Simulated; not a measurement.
# Cu3NbS4Se, r2SCAN: a self-consistent calculation at fixed positions

Program: an electronic-structure code (development build), plane waves with its own PAW datasets. The cell is a crystal's, with a point defect. It was generated, and needn't be a real material.

## Input

Lengths are in Å, energies in eV and positions fractional. Keys for the starting density, mixing and convergence are left out.

```yaml
crystal:
  lattice:
    - [5.653706, -0.209039, 0.003149]
    - [-0.209039, 5.882862, -0.031167]
    - [0.003149, -0.031167, 5.894332]
  atoms:
    - { symbol: Cu, position: [0.456256, 0.024672, 0.948449] }
    - { symbol: Cu, position: [0.985267, 0.499473, 0.99521] }
    - { symbol: Cu, position: [0.049689, 0.007211, 0.502679] }
    - { symbol: Nb, position: [0.043178, 0.025437, 0.937549] }
    - { symbol: S, position: [0.236167, 0.281456, 0.267308] }
    - { symbol: S, position: [0.237709, 0.724807, 0.775544] }
    - { symbol: S, position: [0.73329, 0.727096, 0.242102] }
    - { symbol: S, position: [0.786625, 0.237269, 0.745781] }
    - { symbol: Se, position: [0.461469, 0.508061, 0.460889] }
kpoints:
  mp_grid: { grid: [3, 3, 3], shift: [0.0, 0.0, 0.0] }
magnetization:
  spin_polarized: false
scf:
  occupations: { method: methfessel_paxton, width: 0.1212 }
  lower_state_search: "off"
hamiltonian:
  pseudopotentials: { kind: paw }
  xc: r2scan
basis:
  ecutwfc: 500
```

## Result

- Free energy: -33557.5344 eV per cell, -3728.6149 eV per atom (its zero depends on the PAW datasets)
- Energy extrapolated to zero smearing: -33557.5371 eV per cell
- Valence electrons: 110
- k-points at the start of the run: 14
- Spin: not polarised

Electrons near each atom are the smooth valence density's integral over a sphere (radii in Å: Cu 1.40, Nb 1.40, S 1.32, Se 1.40). The spheres may overlap, only waves up to 11 Å⁻¹ are summed, and the values aren't ionic charges.

| Atom | Electrons |
|---|---|
| Cu 1 | 18.52 |
| Cu 2 | 18.54 |
| Cu 3 | 18.39 |
| Nb 4 | 11.48 |
| S 5 | 5.51 |
| S 6 | 5.48 |
| S 7 | 5.23 |
| S 8 | 5.48 |
| Se 9 | 15.18 |

Long-wave Fourier components of the smooth valence density, as its integral over the cell times exp(-iG·r), in electrons:

| h k l | d, Å | Re | Im |
|---|---|---|---|
| 0 0 1 | 5.894 | 13.0 | 7.03 |
| 0 1 0 | 5.871 | 11.6 | -4.50 |
| 1 0 0 | 5.643 | 14.9 | -14.7 |
| 1 -1 0 | 4.224 | 5.74 | -7.52 |
| 0 1 -1 | 4.182 | 1.28 | -14.8 |
| 0 1 1 | 4.138 | 4.92 | 10.2 |
| 1 0 1 | 4.077 | 7.38 | 6.22 |
| 1 0 -1 | 4.075 | 3.80 | -0.41 |
| 1 1 0 | 3.929 | 3.15 | -10.6 |
| 1 -1 1 | 3.446 | -44.8 | -24.3 |
| 1 -1 -1 | 3.421 | -50.5 | 9.08 |
| 1 1 -1 | 3.279 | -49.3 | -9.48 |
| 1 1 1 | 3.259 | -45.6 | 3.59 |
| 0 0 2 | 2.947 | 44.6 | 20.0 |

This state isn't known to be the ground state.
